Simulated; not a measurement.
# Ni4Si2O8, r2SCAN: a self-consistent calculation at fixed positions

Program: an electronic-structure code (development build), plane waves with its own PAW datasets. The cell is strained, with displaced atoms. It was generated, and needn't be a real material.

## Input

Lengths are in Å, energies in eV and positions fractional. Keys for the starting density, mixing and convergence are left out.

```yaml
crystal:
  lattice:
    - [0.035194, 4.116679, 4.001454]
    - [3.97198, 0.122212, 3.914436]
    - [4.125575, 4.183255, -0.031382]
  atoms:
    - { symbol: Ni, position: [0.621451, 0.623895, 0.635241] }
    - { symbol: Ni, position: [0.127473, 0.629654, 0.61571] }
    - { symbol: Ni, position: [0.624571, 0.622842, 0.123272] }
    - { symbol: Ni, position: [0.610163, 0.128839, 0.625803] }
    - { symbol: Si, position: [0.996241, 0.99902, 0.00734] }
    - { symbol: Si, position: [0.250637, 0.248622, 0.251479] }
    - { symbol: O, position: [0.369379, 0.370222, 0.3762] }
    - { symbol: O, position: [0.351103, 0.888341, 0.872668] }
    - { symbol: O, position: [0.353925, 0.368697, 0.903755] }
    - { symbol: O, position: [0.876624, 0.358922, 0.890355] }
    - { symbol: O, position: [0.887194, 0.35806, 0.373317] }
    - { symbol: O, position: [0.881912, 0.877013, 0.88637] }
    - { symbol: O, position: [0.369931, 0.888469, 0.363539] }
    - { symbol: O, position: [0.874145, 0.874912, 0.360511] }
kpoints:
  mp_grid: { grid: [4, 4, 4], shift: [0.0, 0.5, 0.5] }
magnetization:
  spin_polarized: false
scf:
  occupations: { method: cold, width: 0.0125 }
  lower_state_search: "off"
hamiltonian:
  pseudopotentials: { kind: paw }
  xc: r2scan
basis:
  ecutwfc: 500
```

## Result

- Free energy: -29207.6373 eV per cell, -2086.2598 eV per atom (its zero depends on the PAW datasets)
- Energy extrapolated to zero smearing: -29207.6373 eV per cell
- Valence electrons: 128
- k-points at the start of the run: 32
- Spin: not polarised

Electrons near each atom are the smooth valence density's integral over a sphere (radii in Å: Ni 1.38, Si 1.40, O 0.95). The spheres may overlap, only waves up to 11 Å⁻¹ are summed, and the values aren't ionic charges.

| Atom | Electrons |
|---|---|
| Ni 1 | 17.71 |
| Ni 2 | 17.77 |
| Ni 3 | 17.81 |
| Ni 4 | 17.80 |
| Si 5 | 6.69 |
| Si 6 | 6.47 |
| O 7 | 5.83 |
| O 8 | 5.87 |
| O 9 | 5.84 |
| O 10 | 5.88 |
| O 11 | 5.83 |
| O 12 | 5.82 |
| O 13 | 5.88 |
| O 14 | 5.84 |

Long-wave Fourier components of the smooth valence density, as the integral over the cell of the density times exp(-iG·r), in electrons:

| h k l | d, Å | Re | Im |
|---|---|---|---|
| 0 0 1 | 4.749 | -18.0 | 18.3 |
| 1 1 1 | 4.698 | -17.4 | -20.5 |
| 1 0 0 | 4.649 | -19.6 | 16.9 |
| 0 1 0 | 4.514 | -18.4 | 18.1 |
| 1 0 1 | 4.085 | 1.07 | 0.02 |
| 0 1 1 | 4.027 | -0.57 | -0.07 |
| 1 1 0 | 3.972 | 0.05 | -0.06 |
| 1 1 2 | 2.937 | 1.81 | 3.81 |
| 1 0 -1 | 2.871 | 1.68 | 2.91 |
| 2 1 1 | 2.869 | 1.49 | 3.32 |
| 0 1 -1 | 2.827 | 1.53 | -0.29 |
| 1 -1 0 | 2.803 | 1.69 | -1.58 |
| 1 2 1 | 2.786 | 1.38 | 1.45 |
| 2 1 2 | 2.489 | 18.1 | -20.0 |

This state isn't known to be the ground state. Spin polarisation was switched off, and a magnetic state may lie much lower.
